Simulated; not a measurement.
# LiReF6, PBE: a self-consistent calculation at fixed positions

Program: an electronic-structure code (development build), plane waves with its own PAW datasets. The cell is a known structure type with other elements put in, then strained and with its atoms displaced. It was generated, and needn't be a real material.

## Input

Lengths are in Å, energies in eV and positions fractional. Keys for the starting density, mixing and convergence are left out.

```yaml
crystal:
  lattice:
    - [4.941212, -0.100353, -0.068915]
    - [-2.557514, 4.251824, -0.080696]
    - [-0.00409, -2.920777, 4.583491]
  atoms:
    - { symbol: Li, position: [0.504619, 0.999613, 0.491623] }
    - { symbol: Re, position: [0.987752, 0.98051, 0.991898] }
    - { symbol: F, position: [0.393285, 0.189731, 0.228999] }
    - { symbol: F, position: [0.018892, 0.414724, 0.237005] }
    - { symbol: F, position: [0.81033, 0.826193, 0.241283] }
    - { symbol: F, position: [0.616717, 0.795709, 0.772866] }
    - { symbol: F, position: [0.981755, 0.563183, 0.731861] }
    - { symbol: F, position: [0.204829, 0.180158, 0.776861] }
kpoints:
  mp_grid: { grid: [5, 5, 4], shift: [0.5, 0.0, 0.5] }
magnetization:
  spin_polarized: false
scf:
  occupations: { method: fermi_dirac }
  lower_state_search: "off"
hamiltonian:
  pseudopotentials: { kind: paw }
  xc: pbe
basis:
  ecutwfc: 420
```

## Result

- Free energy: -15922.7202 eV per cell, -1990.3400 eV per atom (its zero depends on the PAW datasets)
- Energy extrapolated to zero smearing: -15922.5627 eV per cell
- Valence electrons: 60
- k-points at the start of the run: 50
- Spin: not polarised

Electrons near each atom are the smooth valence density's integral over a sphere (radii in Å: Li 1.40, Re 1.40, F 0.96). The spheres may overlap, only waves up to 11 Å⁻¹ are summed, and the values aren't ionic charges.

| Atom | Electrons |
|---|---|
| Li 1 | 2.53 |
| Re 2 | 15.85 |
| F 3 | 6.81 |
| F 4 | 6.79 |
| F 5 | 6.77 |
| F 6 | 6.92 |
| F 7 | 6.78 |
| F 8 | 6.77 |

Long-wave Fourier components of the smooth valence density, as the integral over the cell of the density times exp(-iG·r), in electrons:

| h k l | d, Å | Re | Im |
|---|---|---|---|
| 0 0 1 | 4.500 | 11.6 | 0.27 |
| 1 -1 0 | 4.125 | 14.6 | -0.41 |
| 0 1 -1 | 4.069 | 15.4 | 0.93 |
| 1 0 0 | 3.934 | 14.8 | 0.87 |
| 1 -1 1 | 3.652 | 10.7 | 0.88 |
| 1 0 -1 | 3.639 | 8.10 | -0.35 |
| 0 1 0 | 3.478 | 9.46 | 0.41 |
| 0 1 -2 | 2.703 | 10.8 | -1.80 |
| 1 -1 -1 | 2.660 | 13.0 | -0.60 |
| 1 0 1 | 2.561 | 9.36 | 0.08 |
| 1 -2 1 | 2.478 | -6.17 | -0.10 |
| 2 -1 0 | 2.468 | -5.70 | 1.44 |
| 1 1 -1 | 2.390 | -2.24 | 0.63 |
| 1 0 -2 | 2.324 | -1.15 | 1.39 |

This state isn't known to be the ground state.
